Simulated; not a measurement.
# P2Mn2, r2SCAN0: a self-consistent calculation at fixed positions

Program: an electronic-structure code (development build), plane waves with its own PAW datasets. The cell is a known structure type with other elements put in, at an estimated volume. It was generated, and needn't be a real material.

## Input

Lengths are in Å, energies in eV and positions fractional. Keys for the starting density, mixing and convergence are left out.

```yaml
crystal:
  lattice:
    - [1.87495839, 3.24751873, 0.0]
    - [-1.87495839, 3.24751873, 0.0]
    - [0.0, 0.0, 5.26622669]
  atoms:
    - { symbol: P, position: [0.3333, 0.3334, 0.25], spin: 0.0 }
    - { symbol: P, position: [0.6666, 0.6667, 0.75], spin: 0.0 }
    - { symbol: Mn, position: [0.0, 0.0, 0.0], spin: 4.5 }
    - { symbol: Mn, position: [0.0, 0.0, 0.5], spin: 4.5 }
kpoints:
  mp_grid: { grid: [3, 3, 2], shift: [0, 0, 0] }
magnetization:
  spin_polarized: true
scf:
  occupations: { method: fermi_dirac }
hamiltonian:
  pseudopotentials: { kind: paw }
  xc: r2scan0
basis:
  ecutwfc: 500
```

## Result

The hybrid ran on the mesh above. Its free energy and density were then corrected to a 6×6×4 mesh, by adding the change that an r2SCAN run showed between the two meshes.

- Free energy: -9324.6987 eV per cell, -2331.1747 eV per atom (its zero depends on the PAW datasets)
- Valence electrons: 40
- k-points at the start of the run: 8
- Spin: collinear
- Total spin moment of the cell: about 8.1 μB

Electrons near each atom are the smooth valence density's integral over a sphere (radii in Å: P 1.39, Mn 1.40). The spheres may overlap, only waves up to 11 Å⁻¹ are summed, and the values aren't ionic charges. The spin moments are the program's own, from other spheres that don't overlap.

| Atom | Electrons | Spin moment, μB |
|---|---|---|
| P 1 | 4.64 | -0.26 |
| P 2 | 4.64 | -0.26 |
| Mn 3 | 14.34 | 4.14 |
| Mn 4 | 14.34 | 4.14 |

Long-wave Fourier components of the smooth valence density, as the integral over the cell of the density times exp(-iG·r), in electrons:

| h k l | d, Å | Re | Im |
|---|---|---|---|
| 0 1 0 | 3.248 | 19.5 | 0.00 |
| 1 0 0 | 3.248 | 19.5 | 0.00 |
| 1 1 0 | 3.248 | 19.5 | 0.00 |
| 0 1 1 | 2.764 | -2.52 | 0.00 |
| 0 1 -1 | 2.764 | 2.52 | 0.00 |
| 1 0 1 | 2.764 | -2.52 | 0.00 |
| 1 0 -1 | 2.764 | 2.52 | 0.00 |
| 1 1 1 | 2.764 | 2.52 | 0.00 |
| 1 1 -1 | 2.764 | -2.52 | 0.00 |
| 0 0 2 | 2.633 | 16.3 | 0.00 |
| 0 1 2 | 2.045 | 15.7 | 0.00 |
| 0 1 -2 | 2.045 | 15.7 | 0.00 |
| 1 0 2 | 2.045 | 15.7 | 0.00 |
| 1 0 -2 | 2.045 | 15.7 | 0.00 |

This state isn't known to be the ground state. The atoms' spin moments are those before the correction to the finer mesh.
